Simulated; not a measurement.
# CrKP2S7, r2SCAN: a self-consistent calculation at fixed positions

Program: an electronic-structure code (development build), plane waves with its own PAW datasets. The cell is strained, with displaced atoms. It was generated, and needn't be a real material.

## Input

Lengths are in Å, energies in eV and positions fractional. Keys for the starting density, mixing and convergence are left out.

```yaml
crystal:
  lattice:
    - [4.28839, 4.805504, 0.009324]
    - [4.335766, -4.84759, -0.029763]
    - [0.901693, -0.029791, -6.269117]
  atoms:
    - { symbol: Cr, position: [0.498431, 0.508474, 0.001831] }
    - { symbol: K, position: [0.081345, 0.898524, 0.509911] }
    - { symbol: P, position: [0.049845, 0.35308, 0.947944] }
    - { symbol: P, position: [0.656208, 0.948159, 0.063598] }
    - { symbol: S, position: [0.829932, 0.483066, 0.784319] }
    - { symbol: S, position: [0.534321, 0.160563, 0.23506] }
    - { symbol: S, position: [0.512292, 0.865059, 0.818908] }
    - { symbol: S, position: [0.149337, 0.503048, 0.161991] }
    - { symbol: S, position: [0.323314, 0.363682, 0.742358] }
    - { symbol: S, position: [0.619264, 0.67021, 0.292435] }
    - { symbol: S, position: [0.981782, 0.031461, 0.007917] }
kpoints:
  mp_grid: { grid: [3, 3, 3], shift: [0.5, 0.5, 0.5] }
magnetization:
  spin_polarized: false
scf:
  occupations: { method: gaussian, width: 0.0423 }
  lower_state_search: "off"
hamiltonian:
  pseudopotentials: { kind: paw }
  xc: r2scan
basis:
  ecutwfc: 500
```

## Result

- Free energy: -12788.8585 eV per cell, -1162.6235 eV per atom (its zero depends on the PAW datasets)
- Energy extrapolated to zero smearing: -12788.8481 eV per cell
- Valence electrons: 75
- k-points at the start of the run: 14
- Spin: not polarised

Electrons near each atom are the smooth valence density's integral over a sphere (radii in Å: Cr 1.40, K 1.40, P 1.39, S 1.32). The spheres may overlap, only waves up to 11 Å⁻¹ are summed, and the values aren't ionic charges.

| Atom | Electrons |
|---|---|
| Cr 1 | 13.41 |
| K 2 | 7.79 |
| P 3 | 5.85 |
| P 4 | 5.53 |
| S 5 | 5.47 |
| S 6 | 5.44 |
| S 7 | 5.52 |
| S 8 | 5.69 |
| S 9 | 5.46 |
| S 10 | 5.34 |
| S 11 | 5.59 |

Long-wave Fourier components of the smooth valence density, as the integral over the cell of the density times exp(-iG·r), in electrons:

| h k l | d, Å | Re | Im |
|---|---|---|---|
| 0 1 0 | 6.420 | -10.0 | 2.02 |
| 1 0 0 | 6.366 | -9.96 | -0.48 |
| 0 0 1 | 6.267 | 21.7 | 0.17 |
| 1 -1 0 | 4.826 | 14.1 | 4.61 |
| 0 1 1 | 4.765 | -11.3 | -8.10 |
| 1 0 1 | 4.714 | -9.34 | 6.90 |
| 1 1 0 | 4.267 | 6.10 | 0.48 |
| 1 0 -1 | 4.253 | -13.3 | 0.42 |
| 0 1 -1 | 4.249 | -14.2 | -2.76 |
| 1 -1 -1 | 3.839 | 5.54 | 12.7 |
| 1 -1 1 | 3.809 | 7.39 | 13.5 |
| 1 1 1 | 3.791 | 7.85 | -1.66 |
| 1 1 -1 | 3.311 | -2.02 | 0.27 |
| 0 2 0 | 3.210 | 17.1 | 7.02 |

This state isn't known to be the ground state. Spin polarisation was switched off, and a magnetic state may lie much lower.
